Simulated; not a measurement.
# Pt4Sb4Fe4Br2K2F8, a composed functional: a self-consistent calculation at fixed positions

Program: an electronic-structure code (development build), plane waves with its own PAW datasets. The cell is a stack of two films. It was generated, and needn't be a real material.

## Input

Lengths are in Å, energies in eV and positions fractional. Keys for the starting density, mixing and convergence are left out.

```yaml
crystal:
  lattice:
    - [6.197581, -0.022616, -0.000782]
    - [0.022616, -6.128652, -0.006793]
    - [-0.001597, 0.013868, 12.589282]
  atoms:
    - { symbol: Pt, position: [0.95973, 0.760471, 0.391904] }
    - { symbol: Pt, position: [0.943292, 0.267922, 0.126073] }
    - { symbol: Pt, position: [0.458604, 0.77214, 0.122564] }
    - { symbol: Pt, position: [0.457933, 0.261326, 0.397274] }
    - { symbol: Sb, position: [0.586871, 0.111951, 0.063472] }
    - { symbol: Sb, position: [0.32297, 0.64201, 0.451471] }
    - { symbol: Sb, position: [0.819796, 0.389025, 0.326125] }
    - { symbol: Sb, position: [0.066642, 0.891349, 0.197798] }
    - { symbol: Fe, position: [0.332735, 0.388556, 0.193813], spin: 4.0 }
    - { symbol: Fe, position: [0.576416, 0.883479, 0.335567], spin: 4.0 }
    - { symbol: Fe, position: [0.063911, 0.139058, 0.465632], spin: 4.0 }
    - { symbol: Fe, position: [0.850921, 0.659, 0.07835], spin: 4.0 }
    - { symbol: Br, position: [0.387075, 0.930939, 0.608968] }
    - { symbol: Br, position: [0.901986, 0.44117, 0.588793] }
    - { symbol: K, position: [0.367826, 0.421164, 0.806831] }
    - { symbol: K, position: [0.893545, 0.922248, 0.799061] }
    - { symbol: F, position: [0.547962, 0.098129, 0.69377] }
    - { symbol: F, position: [0.733414, 0.59177, 0.687753] }
    - { symbol: F, position: [0.233157, 0.778322, 0.697156] }
    - { symbol: F, position: [0.045017, 0.280002, 0.695923] }
    - { symbol: F, position: [0.525167, 0.764727, 0.912639] }
    - { symbol: F, position: [0.725223, 0.268311, 0.909213] }
    - { symbol: F, position: [0.243096, 0.068571, 0.911173] }
    - { symbol: F, position: [0.031622, 0.582027, 0.901165] }
kpoints:
  mp_grid: { grid: [3, 3, 2], shift: [0.5, 0.0, 0.0] }
magnetization:
  spin_polarized: true
scf:
  occupations: { method: fermi_dirac }
hamiltonian:
  pseudopotentials: { kind: paw }
  xc:
    exchange: { pbe: { weight: 1.0, kappa: 0.871, mu: 0.2595 } }
    correlation: pbesol
basis:
  ecutwfc: 420
```

## Result

- Free energy: -109758.9621 eV per cell, -4573.2901 eV per atom (its zero depends on the PAW datasets)
- Energy extrapolated to zero smearing: -109758.7577 eV per cell
- Valence electrons: 284
- k-points at the start of the run: 10
- Spin: collinear

Electrons near each atom are the smooth valence density's integral over a sphere (radii in Å: Pt 1.40, Sb 1.40, Fe 1.40, Br 1.40, K 1.40, F 0.96). The spheres may overlap, only waves up to 11 Å⁻¹ are summed, and the values aren't ionic charges. The spin moments are the program's own, from other spheres that don't overlap.

| Atom | Electrons | Spin moment, μB |
|---|---|---|
| Pt 1 | 17.18 | 0.08 |
| Pt 2 | 17.07 | 0.11 |
| Pt 3 | 17.07 | 0.18 |
| Pt 4 | 17.06 | 0.17 |
| Sb 5 | 13.12 | -0.02 |
| Sb 6 | 13.28 | -0.05 |
| Sb 7 | 13.17 | -0.04 |
| Sb 8 | 13.22 | -0.04 |
| Fe 9 | 15.07 | 3.14 |
| Fe 10 | 15.23 | 2.98 |
| Fe 11 | 15.15 | 3.00 |
| Fe 12 | 15.16 | 3.03 |
| Br 13 | 6.90 | -0.01 |
| Br 14 | 6.41 | -0.02 |
| K 15 | 7.87 | 0.00 |
| K 16 | 7.86 | 0.00 |
| F 17 | 6.72 | -0.01 |
| F 18 | 6.68 | -0.07 |
| F 19 | 6.74 | -0.02 |
| F 20 | 6.67 | 0.01 |
| F 21 | 6.57 | 0.03 |
| F 22 | 6.59 | 0.01 |
| F 23 | 6.57 | 0.03 |
| F 24 | 6.59 | 0.09 |

Long-wave Fourier components of the smooth valence density, as its integral over the cell times exp(-iG·r), in electrons:

| h k l | d, Å | Re | Im |
|---|---|---|---|
| 0 0 1 | 12.589 | -0.53 | -56.0 |
| 0 0 2 | 6.295 | -4.50 | 4.07 |
| 1 0 0 | 6.197 | 2.49 | 1.35 |
| 0 1 0 | 6.128 | 2.95 | 3.53 |
| 1 0 -1 | 5.561 | -11.4 | 16.0 |
| 1 0 1 | 5.560 | -1.00 | 18.8 |
| 0 1 -1 | 5.515 | -2.73 | 2.84 |
| 0 1 1 | 5.505 | 2.67 | 3.99 |
| 1 0 -2 | 4.417 | 1.80 | 6.39 |
| 1 0 2 | 4.416 | 1.67 | -4.18 |
| 0 1 -2 | 4.396 | 4.17 | -2.07 |
| 0 1 2 | 4.386 | 4.30 | 1.05 |
| 1 1 0 | 4.374 | -9.47 | -6.55 |
| 1 -1 0 | 4.342 | -11.1 | -0.98 |

This state isn't known to be the ground state.
